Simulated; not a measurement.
# O6Li2I2, a composed functional: a self-consistent calculation at fixed positions

Program: an electronic-structure code (development build), plane waves with its own PAW datasets. The cell is strained, with displaced atoms. It was generated, and needn't be a real material.

## Input

Lengths are in Å, energies in eV and positions fractional. Keys for the starting density, mixing and convergence are left out.

```yaml
crystal:
  lattice:
    - [5.522932, 0.008761, -0.004212]
    - [-2.753878, 4.799825, 0.01326]
    - [-0.003975, 0.012156, 5.220982]
  atoms:
    - { symbol: O, position: [0.337256, 0.070995, 0.902741] }
    - { symbol: O, position: [0.234571, 0.331355, 0.409838] }
    - { symbol: O, position: [0.906477, 0.240789, 0.923056] }
    - { symbol: O, position: [0.655973, 0.910445, 0.41298] }
    - { symbol: O, position: [0.76718, 0.661958, 0.891868] }
    - { symbol: O, position: [0.094832, 0.741805, 0.416267] }
    - { symbol: Li, position: [0.014269, 0.01626, 0.644926] }
    - { symbol: Li, position: [0.995256, 0.006073, 0.15749] }
    - { symbol: I, position: [0.322659, 0.673701, 0.254929] }
    - { symbol: I, position: [0.664392, 0.333438, 0.754082] }
kpoints:
  mp_grid: { grid: [2, 2, 2], shift: [0, 0, 0] }
magnetization:
  spin_polarized: false
scf:
  occupations: { method: methfessel_paxton, width: 0.0522 }
hamiltonian:
  pseudopotentials: { kind: paw }
  xc:
    exchange: pbe
    correlation: pbe
    exx: { coeff: 0.352, omega: 0.266 }
basis:
  ecutwfc: 420
```

## Result

The hybrid ran on the mesh above. Its free energy and density were then corrected to a 4×4×4 mesh, by adding the change that a PBE run showed between the two meshes.

- Free energy: -18843.6605 eV per cell, -1884.3661 eV per atom (its zero depends on the PAW datasets)
- Valence electrons: 76
- k-points at the start of the run: 8
- Spin: not polarised

Electrons near each atom are the smooth valence density's integral over a sphere (radii in Å: O 0.95, Li 1.40, I 1.40). The spheres may overlap, only waves up to 11 Å⁻¹ are summed, and the values aren't ionic charges.

| Atom | Electrons |
|---|---|
| O 1 | 5.76 |
| O 2 | 5.74 |
| O 3 | 5.74 |
| O 4 | 5.76 |
| O 5 | 5.82 |
| O 6 | 5.90 |
| Li 7 | 3.22 |
| Li 8 | 3.15 |
| I 9 | 16.08 |
| I 10 | 15.92 |

Long-wave Fourier components of the smooth valence density, as the integral over the cell of the density times exp(-iG·r), in electrons:

| h k l | d, Å | Re | Im |
|---|---|---|---|
| 0 0 1 | 5.221 | -0.69 | 0.51 |
| 0 1 0 | 4.804 | -3.93 | 0.35 |
| 1 0 0 | 4.795 | -3.57 | -0.80 |
| 1 -1 0 | 4.782 | -7.46 | -0.47 |
| 0 1 1 | 3.543 | 22.3 | -6.30 |
| 1 0 1 | 3.533 | -22.7 | 5.43 |
| 1 -1 -1 | 3.533 | -23.9 | -7.59 |
| 1 0 -1 | 3.530 | 23.2 | 7.41 |
| 0 1 -1 | 3.527 | -21.3 | -5.85 |
| 1 -1 1 | 3.520 | 23.0 | -4.68 |
| 1 1 0 | 2.774 | 11.4 | -0.51 |
| 1 -2 0 | 2.767 | 10.5 | 2.82 |
| 2 -1 0 | 2.761 | 12.7 | 2.35 |
| 0 0 2 | 2.611 | -8.37 | 19.6 |

This state isn't known to be the ground state.
